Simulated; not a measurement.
# SnNi2Cu, PBEsol with spin-orbit coupling: a self-consistent calculation at fixed positions

Program: an electronic-structure code (development build), plane waves with its own PAW datasets. The cell is strained, with displaced atoms. It was generated, and needn't be a real material.

## Input

Lengths are in Å, energies in eV and positions fractional. Keys for the starting density, mixing and convergence are left out.

```yaml
crystal:
  lattice:
    - [-0.092346, 3.052733, 3.041514]
    - [2.970414, -0.015124, 2.964293]
    - [2.931299, 2.936397, 0.023991]
  atoms:
    - { symbol: Sn, position: [0.467719, 0.464445, 0.581757] }
    - { symbol: Ni, position: [0.203416, 0.334024, 0.202862], spin: 2, spin_axis: [0.70648, 0.70771, 0.00578] }
    - { symbol: Ni, position: [0.750369, 0.719914, 0.772715], spin: 2, spin_axis: [0.70648, 0.70771, 0.00578] }
    - { symbol: Cu, position: [0.057802, 0.941312, 0.952521], spin: 1, spin_axis: [0.70648, 0.70771, 0.00578] }
kpoints:
  mp_grid: { grid: [5, 5, 5], shift: [0.5, 0.5, 0.5] }
magnetization:
  noncollinear: true
  spin_orbit: true
scf:
  occupations: { method: fermi_dirac }
hamiltonian:
  pseudopotentials: { kind: paw_fr }
  xc: pbesol
basis:
  ecutwfc: 420
```

## Result

- Free energy: -24150.5117 eV per cell, -6037.6279 eV per atom (its zero depends on the PAW datasets)
- Energy extrapolated to zero smearing: -24150.4770 eV per cell
- Valence electrons: 69
- k-points at the start of the run: 125
- Spin: spinor wavefunctions, with every site's spin moment under 0.01 μB

Electrons near each atom are the smooth valence density's integral over a sphere (radii in Å: Sn 1.40, Ni 1.38, Cu 1.40). The spheres may overlap, only waves up to 11 Å⁻¹ are summed, and the values aren't ionic charges.

| Atom | Electrons |
|---|---|
| Sn 1 | 12.75 |
| Ni 2 | 18.22 |
| Ni 3 | 17.80 |
| Cu 4 | 18.99 |

Long-wave Fourier components of the smooth valence density, as the integral over the cell of the density times exp(-iG·r), in electrons:

| h k l | d, Å | Re | Im |
|---|---|---|---|
| 1 0 0 | 3.570 | 9.74 | -6.82 |
| 0 1 0 | 3.450 | -4.56 | 5.28 |
| 1 1 1 | 3.427 | 5.41 | 5.40 |
| 0 0 1 | 3.390 | 13.1 | 9.41 |
| 1 0 1 | 2.999 | -2.53 | -9.11 |
| 0 1 1 | 2.995 | -7.69 | 9.19 |
| 1 1 0 | 2.989 | -4.69 | 4.14 |
| 1 -1 0 | 2.166 | 33.2 | -2.12 |
| 2 1 1 | 2.153 | 39.2 | 4.26 |
| 1 0 -1 | 2.134 | 35.5 | -2.16 |
| 1 2 1 | 2.098 | 35.0 | 5.69 |
| 0 1 -1 | 2.083 | 33.3 | 0.08 |
| 1 1 2 | 2.074 | 34.9 | 6.27 |
| 2 0 1 | 1.849 | -4.00 | -7.36 |

This state isn't known to be the ground state.
